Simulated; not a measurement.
# BGa2Ni5, PBE: a self-consistent calculation at fixed positions

Program: an electronic-structure code (development build), plane waves with its own PAW datasets. The cell is a crystal's, with a point defect. It was generated, and needn't be a real material.

## Input

Lengths are in Å, energies in eV and positions fractional. Keys for the starting density, mixing and convergence are left out.

```yaml
crystal:
  lattice:
    - [6.418031, 0.074704, 0.091545]
    - [-3.14432, 5.311395, 0.047065]
    - [0.043411, 0.050834, 3.010257]
  atoms:
    - { symbol: B, position: [0.039443, 0.05676, 0.501992] }
    - { symbol: Ga, position: [0.338406, 0.706749, 0.975108] }
    - { symbol: Ga, position: [0.692759, 0.388037, 0.079157] }
    - { symbol: Ni, position: [0.390027, 0.382767, 0.49157] }
    - { symbol: Ni, position: [0.997869, 0.604687, 0.496737] }
    - { symbol: Ni, position: [0.25863, 0.0108, 0.936407] }
    - { symbol: Ni, position: [0.707275, 0.757352, 0.994432] }
    - { symbol: Ni, position: [0.984966, 0.268142, 0.939996] }
kpoints:
  mp_grid: { grid: [3, 4, 6], shift: [0.5, 0.0, 0.5] }
magnetization:
  spin_polarized: false
scf:
  occupations: { method: fermi_dirac }
  lower_state_search: "off"
hamiltonian:
  pseudopotentials: { kind: paw }
  xc: pbe
basis:
  ecutwfc: 420
```

## Result

- Free energy: -36920.1640 eV per cell, -4615.0205 eV per atom (its zero depends on the PAW datasets)
- Energy extrapolated to zero smearing: -36920.0716 eV per cell
- Valence electrons: 119
- k-points at the start of the run: 36
- Spin: not polarised

Electrons near each atom are the smooth valence density's integral over a sphere (radii in Å: B 1.15, Ga 1.40, Ni 1.38). The spheres may overlap, only waves up to 11 Å⁻¹ are summed, and the values aren't ionic charges.

| Atom | Electrons |
|---|---|
| B 1 | 2.70 |
| Ga 2 | 12.48 |
| Ga 3 | 12.59 |
| Ni 4 | 17.84 |
| Ni 5 | 17.88 |
| Ni 6 | 17.89 |
| Ni 7 | 17.64 |
| Ni 8 | 17.82 |

Long-wave Fourier components of the smooth valence density, as its integral over the cell times exp(-iG·r), in electrons:

| h k l | d, Å | Re | Im |
|---|---|---|---|
| 1 0 0 | 5.557 | 7.09 | -8.84 |
| 1 -1 0 | 5.446 | 6.70 | -8.30 |
| 0 1 0 | 5.345 | -19.4 | 0.77 |
| 2 -1 0 | 3.207 | -28.0 | 10.0 |
| 1 1 0 | 3.146 | -6.50 | -16.7 |
| 1 -2 0 | 3.085 | 3.78 | 1.57 |
| 0 0 1 | 3.008 | 27.2 | 6.90 |
| 2 0 0 | 2.779 | -5.20 | 11.8 |
| 2 -2 0 | 2.723 | -4.72 | 10.6 |
| 1 0 1 | 2.693 | 5.39 | 15.1 |
| 0 2 0 | 2.673 | -13.1 | 5.93 |
| 0 1 1 | 2.660 | 22.0 | 12.6 |
| 1 -1 1 | 2.640 | -6.78 | 10.8 |
| 1 -1 -1 | 2.626 | 2.70 | 11.7 |

This state isn't known to be the ground state.
